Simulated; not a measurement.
# Se2Pt2O6, r2SCAN: a self-consistent calculation at fixed positions

Program: an electronic-structure code (development build), plane waves with its own PAW datasets. The cell is a known structure type with other elements put in, then strained and with its atoms displaced. It was generated, and needn't be a real material.

## Input

Lengths are in Å, energies in eV and positions fractional. Keys for the starting density, mixing and convergence are left out.

```yaml
crystal:
  lattice:
    - [3.908508, -0.023709, 0.014911]
    - [-0.039127, 6.470807, -0.013025]
    - [-0.662172, -0.008157, 6.115635]
  atoms:
    - { symbol: Se, position: [0.563395, 0.254752, 0.336982] }
    - { symbol: Se, position: [0.432106, 0.755552, 0.678002] }
    - { symbol: Pt, position: [0.001537, 0.000811, 0.006237] }
    - { symbol: Pt, position: [0.991612, 0.509153, 0.991705] }
    - { symbol: O, position: [0.286274, 0.054697, 0.287566] }
    - { symbol: O, position: [0.685162, 0.551414, 0.711491] }
    - { symbol: O, position: [0.723629, 0.963646, 0.719511] }
    - { symbol: O, position: [0.284392, 0.473132, 0.276045] }
    - { symbol: O, position: [0.697632, 0.257453, 0.061925] }
    - { symbol: O, position: [0.255645, 0.754096, 0.94291] }
kpoints:
  mp_grid: { grid: [5, 3, 3], shift: [0.5, 0.0, 0.5] }
magnetization:
  spin_polarized: false
scf:
  occupations: { method: fermi_dirac }
  lower_state_search: "off"
hamiltonian:
  pseudopotentials: { kind: paw }
  xc: r2scan
basis:
  ecutwfc: 500
```

## Result

- Free energy: -39431.2587 eV per cell, -3943.1259 eV per atom (its zero depends on the PAW datasets)
- Energy extrapolated to zero smearing: -39431.2586 eV per cell
- Valence electrons: 104
- k-points at the start of the run: 23
- Spin: not polarised

Electrons near each atom are the smooth valence density's integral over a sphere (radii in Å: Se 1.40, Pt 1.40, O 0.95). The spheres may overlap, only waves up to 11 Å⁻¹ are summed, and the values aren't ionic charges.

| Atom | Electrons |
|---|---|
| Se 1 | 16.12 |
| Se 2 | 16.36 |
| Pt 3 | 17.30 |
| Pt 4 | 17.32 |
| O 5 | 5.82 |
| O 6 | 5.83 |
| O 7 | 5.74 |
| O 8 | 5.69 |
| O 9 | 5.72 |
| O 10 | 5.84 |

Long-wave Fourier components of the smooth valence density, as its integral over the cell times exp(-iG·r), in electrons:

| h k l | d, Å | Re | Im |
|---|---|---|---|
| 0 1 0 | 6.470 | -0.14 | 1.06 |
| 0 0 1 | 6.118 | 23.6 | 0.62 |
| 0 1 -1 | 4.454 | 31.4 | 1.63 |
| 0 1 1 | 4.437 | -31.6 | 1.85 |
| 1 0 0 | 3.887 | -3.06 | -0.29 |
| 1 0 -1 | 3.447 | 40.0 | 0.13 |
| 1 -1 0 | 3.351 | -12.2 | -2.55 |
| 1 1 0 | 3.314 | 14.2 | 1.15 |
| 0 2 0 | 3.235 | 7.46 | -1.48 |
| 1 0 1 | 3.137 | 25.1 | -0.29 |
| 0 0 2 | 3.059 | 0.71 | 0.89 |
| 1 -1 -1 | 3.054 | 14.4 | -0.41 |
| 1 1 -1 | 3.031 | -14.2 | 0.84 |
| 0 2 -1 | 2.865 | 20.1 | -0.38 |

This state isn't known to be the ground state.
